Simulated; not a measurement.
# Ni2C2O6, PBE: a self-consistent calculation at fixed positions

Program: an electronic-structure code (development build), plane waves with its own PAW datasets. The cell matches entry 1548823 of the Crystallography Open Database, at 0.980 times its volume per atom.

## Input

Lengths are in Å, energies in eV and positions fractional. Keys for the starting density, mixing and convergence are left out.

```yaml
crystal:
  lattice:
    - [4.580037, 0.0, 0.0]
    - [-2.290019, 3.966429, 0.0]
    - [-2.290019, 1.32214, 4.877948]
  atoms:
    - { symbol: Ni, position: [0.0, 0.0, 0.0] }
    - { symbol: Ni, position: [0.5, 0.5, 0.5] }
    - { symbol: C, position: [0.25, 0.75, 0.75] }
    - { symbol: C, position: [0.75, 0.25, 0.25] }
    - { symbol: O, position: [0.9701, 0.4701, 0.75] }
    - { symbol: O, position: [0.5299, 0.75, 0.75] }
    - { symbol: O, position: [0.25, 0.0299, 0.75] }
    - { symbol: O, position: [0.0299, 0.5299, 0.25] }
    - { symbol: O, position: [0.4701, 0.25, 0.25] }
    - { symbol: O, position: [0.75, 0.9701, 0.25] }
kpoints:
  mp_grid: { grid: [5, 5, 4], shift: [0.0, 0.0, 0.0] }
magnetization:
  spin_polarized: false
scf:
  occupations: { method: fermi_dirac }
  lower_state_search: "off"
hamiltonian:
  pseudopotentials: { kind: paw }
  xc: pbe
basis:
  ecutwfc: 420
```

## Result

- Free energy: -15580.7057 eV per cell, -1558.0706 eV per atom (its zero depends on the PAW datasets)
- Energy extrapolated to zero smearing: -15580.5596 eV per cell
- Valence electrons: 80
- k-points at the start of the run: 33
- Spin: not polarised

Electrons near each atom are the smooth valence density's integral over a sphere (radii in Å: Ni 1.38, C 1.06, O 0.95). The spheres may overlap, only waves up to 11 Å⁻¹ are summed, and the values aren't ionic charges.

| Atom | Electrons |
|---|---|
| Ni 1 | 17.65 |
| Ni 2 | 17.65 |
| C 3 | 6.01 |
| C 4 | 6.01 |
| O 5 | 5.98 |
| O 6 | 5.98 |
| O 7 | 5.98 |
| O 8 | 5.98 |
| O 9 | 5.98 |
| O 10 | 5.98 |

Long-wave Fourier components of the smooth valence density, as its integral over the cell times exp(-iG·r), in electrons:

| h k l | d, Å | Re | Im |
|---|---|---|---|
| 0 1 1 | 3.487 | 18.1 | 0.00 |
| 1 0 -1 | 3.487 | 18.1 | 0.00 |
| 1 -1 0 | 3.487 | 18.1 | 0.00 |
| 0 1 -1 | 2.689 | 34.2 | 0.00 |
| 1 0 1 | 2.689 | 34.2 | 0.00 |
| 1 -1 -2 | 2.689 | 34.2 | 0.00 |
| 0 0 2 | 2.439 | -1.63 | 0.00 |
| 1 1 0 | 2.290 | 16.8 | 0.00 |
| 2 -1 -1 | 2.290 | 16.8 | 0.00 |
| 1 -2 -1 | 2.290 | 16.8 | 0.00 |
| 1 1 -1 | 2.073 | -14.8 | 0.00 |
| 1 -2 -2 | 2.073 | -14.8 | 0.00 |
| 1 1 1 | 2.073 | 14.8 | 0.00 |
| 1 -2 0 | 2.073 | 14.8 | 0.00 |

This state isn't known to be the ground state.
